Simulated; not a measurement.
# GaCe3In, r2SCAN: a self-consistent calculation at fixed positions

Program: an electronic-structure code (development build), plane waves with its own PAW datasets. The cell is a known structure type with other elements put in, then strained and with its atoms displaced. It was generated, and needn't be a real material.

## Input

Lengths are in Å, energies in eV and positions fractional. Keys for the starting density, mixing and convergence are left out.

```yaml
crystal:
  lattice:
    - [5.262945, 0.059515, -0.102377]
    - [0.059515, 5.25887, -0.104151]
    - [-0.102377, -0.104151, 5.082753]
  atoms:
    - { symbol: Ga, position: [0.495836, 0.50398, 0.503071] }
    - { symbol: Ce, position: [0.500144, 0.515689, 0.00343] }
    - { symbol: Ce, position: [0.994032, 0.502176, 0.4964] }
    - { symbol: Ce, position: [0.494938, 0.001057, 0.50216] }
    - { symbol: In, position: [0.992431, 0.004744, 0.999746] }
kpoints:
  mp_grid: { grid: [4, 4, 4], shift: [0.5, 0.0, 0.0] }
magnetization:
  spin_polarized: false
scf:
  occupations: { method: fermi_dirac }
  lower_state_search: standard
hamiltonian:
  pseudopotentials: { kind: paw }
  xc: r2scan
basis:
  ecutwfc: 500
```

## Result

- Free energy: -29170.1998 eV per cell, -5834.0400 eV per atom (its zero depends on the PAW datasets)
- Energy extrapolated to zero smearing: -29169.9845 eV per cell
- Valence electrons: 62
- k-points at the start of the run: 32
- Spin: not polarised

Electrons near each atom are the smooth valence density's integral over a sphere (radii in Å: Ga 1.40, Ce 1.40, In 1.40). The spheres may overlap, only waves up to 11 Å⁻¹ are summed, and the values aren't ionic charges.

| Atom | Electrons |
|---|---|
| Ga 1 | 13.05 |
| Ce 2 | 9.52 |
| Ce 3 | 9.44 |
| Ce 4 | 9.44 |
| In 5 | 11.40 |

Long-wave Fourier components of the smooth valence density, as its integral over the cell times exp(-iG·r), in electrons:

| h k l | d, Å | Re | Im |
|---|---|---|---|
| 1 0 0 | 5.259 | -9.27 | 0.27 |
| 0 1 0 | 5.255 | -9.21 | 0.87 |
| 0 0 1 | 5.077 | -9.09 | -0.02 |
| 1 1 0 | 3.758 | 13.1 | -0.75 |
| 1 0 -1 | 3.726 | 13.1 | 0.93 |
| 0 1 -1 | 3.726 | 13.1 | -0.14 |
| 1 -1 0 | 3.678 | 13.0 | 1.26 |
| 1 0 1 | 3.583 | 13.0 | 0.39 |
| 0 1 1 | 3.581 | 13.0 | 0.16 |
| 1 1 -1 | 3.105 | 12.7 | -0.24 |
| 1 -1 1 | 2.979 | 11.7 | 1.07 |
| 1 -1 -1 | 2.978 | 11.7 | 0.81 |
| 1 1 1 | 2.942 | 11.4 | 0.04 |
| 2 0 0 | 2.629 | 25.4 | 1.53 |

This state isn't known to be the ground state.
